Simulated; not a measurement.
# YbPt3, PBE: a self-consistent calculation at fixed positions

Program: an electronic-structure code (development build), plane waves with its own PAW datasets. The cell is strained, with displaced atoms. It was generated, and needn't be a real material.

## Input

Lengths are in Å, energies in eV and positions fractional. Keys for the starting density, mixing and convergence are left out.

```yaml
crystal:
  lattice:
    - [4.152795, -0.033927, 0.017348]
    - [-0.033927, 4.075221, 0.044888]
    - [0.017348, 0.044888, 4.032327]
  atoms:
    - { symbol: Yb, position: [0.040127, 0.009517, 0.917979], spin: 5.28 }
    - { symbol: Pt, position: [0.00184, 0.471695, 0.473362] }
    - { symbol: Pt, position: [0.47004, 0.981321, 0.489818] }
    - { symbol: Pt, position: [0.493864, 0.449527, 0.005436] }
kpoints:
  mp_grid: { grid: [4, 5, 5], shift: [0.5, 0.0, 0.5] }
magnetization:
  spin_polarized: true
scf:
  occupations: { method: methfessel_paxton, width: 0.0458 }
  lower_state_search: "off"
hamiltonian:
  pseudopotentials: { kind: paw }
  xc: pbe
basis:
  ecutwfc: 420
```

## Result

- Free energy: -51365.9148 eV per cell, -12841.4787 eV per atom (its zero depends on the PAW datasets)
- Valence electrons: 78
- Spin: collinear
- Total spin moment of the cell: about -0.8 μB

Electrons near each atom are the smooth valence density's integral over a sphere (radii in Å: Yb 1.40, Pt 1.40). The spheres may overlap, only waves up to 11 Å⁻¹ are summed, and the values aren't ionic charges. The spin moments are the program's own, from other spheres that don't overlap.

| Atom | Electrons | Spin moment, μB |
|---|---|---|
| Yb 1 | 22.50 | -0.51 |
| Pt 2 | 17.04 | -0.11 |
| Pt 3 | 17.08 | -0.09 |
| Pt 4 | 17.03 | -0.09 |

Long-wave Fourier components of the smooth valence density, as the integral over the cell of the density times exp(-iG·r), in electrons:

| h k l | d, Å | Re | Im |
|---|---|---|---|
| 1 0 0 | 4.152 | 5.21 | -8.08 |
| 0 1 0 | 4.074 | 6.33 | -6.20 |
| 0 0 1 | 4.032 | 3.29 | 5.86 |
| 1 -1 0 | 2.933 | 5.06 | -4.78 |
| 1 0 1 | 2.905 | 4.79 | 5.14 |
| 0 1 1 | 2.898 | 3.89 | 5.79 |
| 1 1 0 | 2.884 | 4.73 | -6.19 |
| 1 0 -1 | 2.880 | 1.15 | -8.73 |
| 0 1 -1 | 2.834 | 3.64 | -12.6 |
| 1 -1 -1 | 2.383 | 34.8 | -13.9 |
| 1 1 1 | 2.370 | 37.0 | 11.1 |
| 1 -1 1 | 2.361 | 37.3 | 2.77 |
| 1 1 -1 | 2.322 | 32.5 | -4.99 |
| 2 0 0 | 2.076 | 30.6 | -3.04 |

This state isn't known to be the ground state.
